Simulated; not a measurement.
# Mg4Zn8, r2SCAN: a self-consistent calculation at fixed positions

Program: an electronic-structure code (development build), plane waves with its own PAW datasets. The cell is strained, with displaced atoms. It was generated, and needn't be a real material.

## Input

Lengths are in Å, energies in eV and positions fractional. Keys for the starting density, mixing and convergence are left out.

```yaml
crystal:
  lattice:
    - [2.60975, 4.558741, -0.020905]
    - [-2.595808, 4.550692, 0.041035]
    - [-0.101989, 0.019137, 8.54087]
  atoms:
    - { symbol: Mg, position: [0.329222, 0.329322, 0.079877] }
    - { symbol: Mg, position: [0.658169, 0.687107, 0.561997] }
    - { symbol: Mg, position: [0.326904, 0.311556, 0.444935] }
    - { symbol: Mg, position: [0.691318, 0.651808, 0.94164] }
    - { symbol: Zn, position: [0.001056, 0.976383, 0.012627] }
    - { symbol: Zn, position: [0.986522, 0.982977, 0.503483] }
    - { symbol: Zn, position: [0.339211, 0.821125, 0.245213] }
    - { symbol: Zn, position: [0.189435, 0.156917, 0.739802] }
    - { symbol: Zn, position: [0.852637, 0.34183, 0.236721] }
    - { symbol: Zn, position: [0.672303, 0.171054, 0.7458] }
    - { symbol: Zn, position: [0.823059, 0.846865, 0.251976] }
    - { symbol: Zn, position: [0.147979, 0.693133, 0.749122] }
kpoints:
  mp_grid: { grid: [4, 4, 2], shift: [0.0, 0.5, 0.0] }
magnetization:
  spin_polarized: false
scf:
  occupations: { method: gaussian, width: 0.0307 }
  lower_state_search: "off"
hamiltonian:
  pseudopotentials: { kind: paw }
  xc: r2scan
basis:
  ecutwfc: 500
```

## Result

- Free energy: -34312.2331 eV per cell, -2859.3528 eV per atom (its zero depends on the PAW datasets)
- Energy extrapolated to zero smearing: -34312.2324 eV per cell
- Valence electrons: 136
- k-points at the start of the run: 16
- Spin: not polarised

Electrons near each atom are the smooth valence density's integral over a sphere (radii in Å: Mg 1.40, Zn 1.40). The spheres may overlap, only waves up to 11 Å⁻¹ are summed, and the values aren't ionic charges.

| Atom | Electrons |
|---|---|
| Mg 1 | 8.87 |
| Mg 2 | 8.89 |
| Mg 3 | 8.88 |
| Mg 4 | 8.86 |
| Zn 5 | 11.42 |
| Zn 6 | 11.42 |
| Zn 7 | 11.40 |
| Zn 8 | 11.33 |
| Zn 9 | 11.39 |
| Zn 10 | 11.36 |
| Zn 11 | 11.44 |
| Zn 12 | 11.41 |

Long-wave Fourier components of the smooth valence density, as its integral over the cell times exp(-iG·r), in electrons:

| h k l | d, Å | Re | Im |
|---|---|---|---|
| 0 0 1 | 8.539 | -0.50 | -1.41 |
| 1 1 0 | 4.555 | 10.1 | 2.32 |
| 1 0 0 | 4.525 | 15.1 | 0.87 |
| 0 1 0 | 4.513 | 16.4 | 3.11 |
| 0 0 2 | 4.269 | -17.1 | -7.86 |
| 1 0 -1 | 4.029 | -3.79 | 1.33 |
| 0 1 1 | 4.028 | 2.30 | 2.24 |
| 1 1 1 | 4.026 | -5.01 | -0.02 |
| 1 1 -1 | 4.011 | 8.65 | -2.63 |
| 1 0 1 | 3.968 | 7.03 | 0.81 |
| 0 1 -1 | 3.953 | -8.05 | -0.94 |
| 0 1 2 | 3.138 | -3.99 | 0.16 |
| 1 0 -2 | 3.135 | 1.11 | 2.39 |
| 1 1 2 | 3.122 | -3.19 | 0.24 |

This state isn't known to be the ground state.
